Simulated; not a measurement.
# W2, PBE: a self-consistent calculation at fixed positions

Program: an electronic-structure code (development build), plane waves with its own PAW datasets. The cell matches entry 9006487 of the Crystallography Open Database, at 1.027 times its volume per atom.

## Input

Lengths are in Å, energies in eV and positions fractional. Keys for the starting density, mixing and convergence are left out.

```yaml
crystal:
  lattice:
    - [0.0, 3.19559504, 0.0]
    - [1.59779752, -1.59779752, 1.59779752]
    - [-3.19559504, 0.0, 3.19559504]
  atoms:
    - { symbol: W, position: [0.0, 0.0, 0.0], spin: 1, spin_axis: [0.43368, 0.54436, -0.71805] }
    - { symbol: W, position: [0.5, 0.0, 0.5], spin: 1, spin_axis: [-0.42495, -0.90254, 0.06957] }
kpoints:
  mp_grid: { grid: [7, 8, 4], shift: [0.0, 0.0, 0.5] }
magnetization:
  noncollinear: true
  spin_orbit: false
scf:
  occupations: { method: fermi_dirac, width: 0.031 }
hamiltonian:
  pseudopotentials: { kind: paw }
  xc: pbe
basis:
  ecutwfc: 420
```

## Result

- Free energy: -20769.6478 eV per cell, -10384.8239 eV per atom (its zero depends on the PAW datasets)
- Energy extrapolated to zero smearing: -20769.6470 eV per cell
- Valence electrons: 28
- k-points at the start of the run: 58
- Spin: spinor wavefunctions, with every site's spin moment under 0.01 μB

Electrons near each atom are the smooth valence density's integral over a sphere (radii in Å: W 1.40). The spheres may overlap, only waves up to 11 Å⁻¹ are summed, and the values aren't ionic charges.

| Atom | Electrons |
|---|---|
| W 1 | 12.59 |
| W 2 | 12.59 |

Long-wave Fourier components of the smooth valence density, as its integral over the cell times exp(-iG·r), in electrons:

| h k l | d, Å | Re | Im |
|---|---|---|---|
| 0 0 2 | 2.260 | 9.72 | 0.00 |
| 0 1 0 | 2.260 | 9.69 | 0.00 |
| 1 0 1 | 2.260 | 9.70 | 0.00 |
| 1 0 -1 | 2.260 | 9.70 | 0.00 |
| 1 -1 1 | 2.260 | 9.70 | 0.00 |
| 1 -1 -1 | 2.260 | 9.70 | 0.00 |
| 0 1 2 | 1.598 | 4.39 | 0.00 |
| 0 1 -2 | 1.598 | 4.39 | 0.00 |
| 2 -1 0 | 1.598 | 4.40 | 0.00 |
| 1 0 3 | 1.305 | 2.12 | 0.00 |
| 1 0 -3 | 1.305 | 2.12 | 0.00 |
| 1 1 1 | 1.305 | 2.11 | 0.00 |
| 1 1 -1 | 1.305 | 2.11 | 0.00 |
| 1 -2 1 | 1.305 | 2.11 | 0.00 |

This state isn't known to be the ground state.
